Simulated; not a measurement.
# Cd4P6Br, PBE: a self-consistent calculation at fixed positions

Program: an electronic-structure code (development build), plane waves with its own PAW datasets. The cell is a crystal's, with a point defect. It was generated, and needn't be a real material.

## Input

Lengths are in Å, energies in eV and positions fractional. Keys for the starting density, mixing and convergence are left out.

```yaml
crystal:
  lattice:
    - [3.958981, 4.460179, -0.107513]
    - [3.996191, -4.493249, 0.086389]
    - [1.346167, 0.152639, -7.395688]
  atoms:
    - { symbol: Cd, position: [0.141997, 0.859097, 0.013041] }
    - { symbol: Cd, position: [0.851961, 0.129226, 0.508604] }
    - { symbol: Cd, position: [0.669161, 0.368431, 0.925014] }
    - { symbol: Cd, position: [0.344166, 0.649881, 0.421335] }
    - { symbol: P, position: [0.159294, 0.095446, 0.682288] }
    - { symbol: P, position: [0.113787, 0.148666, 0.176273] }
    - { symbol: P, position: [0.04379, 0.465413, 0.995508] }
    - { symbol: P, position: [0.46427, 0.041161, 0.486313] }
    - { symbol: P, position: [0.417368, 0.326718, 0.219707] }
    - { symbol: P, position: [0.342521, 0.425725, 0.705387] }
    - { symbol: Br, position: [0.610727, 0.880295, 0.933328] }
kpoints:
  mp_grid: { grid: [3, 3, 3], shift: [0.0, 0.5, 0.0] }
magnetization:
  spin_polarized: false
scf:
  occupations: { method: fermi_dirac }
  lower_state_search: "off"
hamiltonian:
  pseudopotentials: { kind: paw }
  xc: pbe
basis:
  ecutwfc: 420
```

## Result

- Free energy: -40334.0881 eV per cell, -3666.7353 eV per atom (its zero depends on the PAW datasets)
- Energy extrapolated to zero smearing: -40334.0268 eV per cell
- Valence electrons: 117
- k-points at the start of the run: 14
- Spin: not polarised

Electrons near each atom are the smooth valence density's integral over a sphere (radii in Å: Cd 1.40, P 1.39, Br 1.40). The spheres may overlap, only waves up to 11 Å⁻¹ are summed, and the values aren't ionic charges.

| Atom | Electrons |
|---|---|
| Cd 1 | 19.01 |
| Cd 2 | 18.87 |
| Cd 3 | 18.84 |
| Cd 4 | 18.84 |
| P 5 | 4.75 |
| P 6 | 4.95 |
| P 7 | 4.56 |
| P 8 | 4.63 |
| P 9 | 4.70 |
| P 10 | 4.54 |
| Br 11 | 6.08 |

Long-wave Fourier components of the smooth valence density, as its integral over the cell times exp(-iG·r), in electrons:

| h k l | d, Å | Re | Im |
|---|---|---|---|
| 0 0 1 | 7.387 | 5.56 | 1.33 |
| 0 1 0 | 5.936 | 5.28 | -6.23 |
| 1 0 0 | 5.843 | -1.65 | -7.92 |
| 1 0 1 | 4.999 | -10.0 | 2.10 |
| 0 1 1 | 4.896 | 4.86 | 4.65 |
| 1 -1 0 | 4.473 | -11.7 | 4.04 |
| 0 1 -1 | 4.398 | -14.9 | 4.88 |
| 1 0 -1 | 4.255 | 18.5 | 2.35 |
| 1 1 0 | 3.911 | 52.0 | -1.32 |
| 1 -1 1 | 3.902 | 7.78 | -49.8 |
| 1 -1 -1 | 3.756 | -9.13 | -49.7 |
| 1 1 1 | 3.750 | -2.00 | -7.98 |
| 0 0 2 | 3.693 | 47.1 | 18.0 |
| 1 0 2 | 3.383 | 1.97 | -11.6 |

This state isn't known to be the ground state.
